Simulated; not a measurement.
# O8Lu2V2, a composed functional: a self-consistent calculation at fixed positions

Program: an electronic-structure code (development build), plane waves with its own PAW datasets. The cell is strained, with displaced atoms. It was generated, and needn't be a real material.

## Input

Lengths are in Å, energies in eV and positions fractional. Keys for the starting density, mixing and convergence are left out.

```yaml
crystal:
  lattice:
    - [-3.64861386, 3.61850191, 3.21305683]
    - [3.608006, -3.59990125, 3.14600483]
    - [3.63438962, 3.585677, -3.19199209]
  atoms:
    - { symbol: O, position: [0.53310358, 0.34546237, 0.18438739] }
    - { symbol: O, position: [0.10685814, 0.4163877, 0.31339671] }
    - { symbol: O, position: [0.15840748, 0.35309515, 0.80844518] }
    - { symbol: O, position: [0.09848615, 0.7907458, 0.69214211] }
    - { symbol: O, position: [0.2205766, 0.90859704, 0.31139277] }
    - { symbol: O, position: [0.65120781, 0.45837637, 0.80776562] }
    - { symbol: O, position: [0.59094768, 0.90884589, 0.69658615] }
    - { symbol: O, position: [0.65056981, 0.83834019, 0.19441575] }
    - { symbol: Lu, position: [0.99820494, 0.00533566, 0.00356401] }
    - { symbol: Lu, position: [0.74617664, 0.24823838, 0.49558783] }
    - { symbol: V, position: [0.49120189, 0.48995366, 0.99344624] }
    - { symbol: V, position: [0.24612874, 0.74714813, 0.49914079] }
kpoints:
  mp_grid: { grid: [4, 4, 4], shift: [0.5, 0.5, 0.5] }
magnetization:
  spin_polarized: false
scf:
  occupations: { method: methfessel_paxton, width: 0.1146 }
  lower_state_search: "off"
hamiltonian:
  pseudopotentials: { kind: paw }
  xc: { exchange: r2scan, correlation: pbesol }
basis:
  ecutwfc: 500
```

## Result

- Free energy: -39928.5995 eV per cell, -3327.3833 eV per atom (its zero depends on the PAW datasets)
- Energy extrapolated to zero smearing: -39928.5995 eV per cell
- Valence electrons: 124
- k-points at the start of the run: 32
- Spin: not polarised

Electrons near each atom are the smooth valence density's integral over a sphere (radii in Å: O 0.95, Lu 1.40, V 1.40). The spheres may overlap, only waves up to 11 Å⁻¹ are summed, and the values aren't ionic charges.

| Atom | Electrons |
|---|---|
| O 1 | 5.83 |
| O 2 | 5.85 |
| O 3 | 5.82 |
| O 4 | 5.78 |
| O 5 | 5.79 |
| O 6 | 5.77 |
| O 7 | 5.79 |
| O 8 | 5.77 |
| Lu 9 | 22.65 |
| Lu 10 | 22.66 |
| V 11 | 15.35 |
| V 12 | 15.33 |

Long-wave Fourier components of the smooth valence density, as its integral over the cell times exp(-iG·r), in electrons:

| h k l | d, Å | Re | Im |
|---|---|---|---|
| 1 -1 0 | 5.117 | -0.35 | 0.42 |
| 0 0 1 | 5.098 | 0.04 | -0.42 |
| 1 0 -1 | 4.809 | 7.36 | -7.13 |
| 1 0 0 | 4.781 | 6.53 | 6.53 |
| 0 1 -1 | 4.753 | 7.53 | 6.94 |
| 0 1 0 | 4.748 | 7.54 | -8.86 |
| 1 -1 -1 | 3.621 | 60.8 | 0.90 |
| 1 -1 1 | 3.602 | 61.1 | 0.96 |
| 1 1 -1 | 3.179 | 0.39 | -0.13 |
| 2 -1 -1 | 2.904 | 2.32 | 3.64 |
| 2 -1 0 | 2.893 | 3.54 | -2.01 |
| 1 0 -2 | 2.890 | 3.92 | 4.09 |
| 0 1 -2 | 2.873 | 2.31 | -3.21 |
| 1 0 1 | 2.872 | 3.04 | -3.30 |

This state isn't known to be the ground state.
